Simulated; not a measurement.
# Ni4USn, a composed functional +U: a self-consistent calculation at fixed positions

Program: an electronic-structure code (development build), plane waves with its own PAW datasets. The cell matches entry 1523276 of the Crystallography Open Database, at 1.041 times its volume per atom.

## Input

Lengths are in Å, energies in eV and positions fractional. Keys for the starting density, mixing and convergence are left out.

```yaml
crystal:
  lattice:
    - [0.0, 3.53924489, 3.53924489]
    - [3.53924489, 0.0, 3.53924489]
    - [3.53924489, 3.53924489, 0.0]
  atoms:
    - { symbol: Ni, position: [0.625, 0.625, 0.625] }
    - { symbol: Ni, position: [0.125, 0.625, 0.625] }
    - { symbol: Ni, position: [0.625, 0.625, 0.125] }
    - { symbol: Ni, position: [0.625, 0.125, 0.625] }
    - { symbol: U, position: [0.0, 0.0, 0.0] }
    - { symbol: Sn, position: [0.25, 0.25, 0.25] }
kpoints:
  mp_grid: { grid: [5, 5, 5], shift: [0.0, 0.0, 0.0] }
magnetization:
  spin_polarized: false
scf:
  occupations: { method: cold, width: 0.035 }
hamiltonian:
  pseudopotentials: { kind: paw }
  xc: { exchange: r2scan, correlation: pbe }
  hubbard:
    projectors: all-electron-ortho-atomic
    sites: [{ species: Ni, l: d, u: 5.06, j: 0.78 }]
basis:
  ecutwfc: 500
```

## Result

- Free energy: -43506.1104 eV per cell, -7251.0184 eV per atom (its zero depends on the PAW datasets)
- Energy extrapolated to zero smearing: -43506.1111 eV per cell
- Valence electrons: 100
- k-points at the start of the run: 10
- Spin: not polarised

Electrons near each atom are the smooth valence density's integral over a sphere (radii in Å: Ni 1.38, U 1.40, Sn 1.40). The spheres may overlap, only waves up to 11 Å⁻¹ are summed, and the values aren't ionic charges.

| Atom | Electrons |
|---|---|
| Ni 1 | 17.90 |
| Ni 2 | 17.90 |
| Ni 3 | 17.90 |
| Ni 4 | 17.90 |
| U 5 | 10.77 |
| Sn 6 | 12.24 |

Eigenvalues of the Hubbard occupation matrices (for one spin):

- Ni 1 3d: 0.88 0.88 0.90 0.92 0.92
- Ni 2 3d: 0.88 0.88 0.90 0.92 0.92
- Ni 3 3d: 0.88 0.88 0.90 0.92 0.92
- Ni 4 3d: 0.88 0.88 0.90 0.92 0.92

Long-wave Fourier components of the smooth valence density, as the integral over the cell of the density times exp(-iG·r), in electrons:

| h k l | d, Å | Re | Im |
|---|---|---|---|
| 0 0 1 | 4.087 | -13.7 | 11.7 |
| 0 1 0 | 4.087 | -13.7 | 11.7 |
| 1 0 0 | 4.087 | -13.7 | 11.7 |
| 1 1 1 | 4.087 | -13.7 | -11.7 |
| 0 1 1 | 3.539 | -2.42 | 0.00 |
| 1 0 1 | 3.539 | -2.42 | 0.00 |
| 1 1 0 | 3.539 | -2.42 | 0.00 |
| 0 1 -1 | 2.503 | 10.5 | 0.00 |
| 1 0 -1 | 2.503 | 10.5 | 0.00 |
| 1 1 2 | 2.503 | 10.5 | 0.00 |
| 1 2 1 | 2.503 | 10.5 | 0.00 |
| 1 -1 0 | 2.503 | 10.5 | 0.00 |
| 2 1 1 | 2.503 | 10.5 | 0.00 |
| 0 1 2 | 2.134 | 18.1 | 21.4 |

This state isn't known to be the ground state. Spin polarisation was switched off, and a magnetic state may lie much lower.
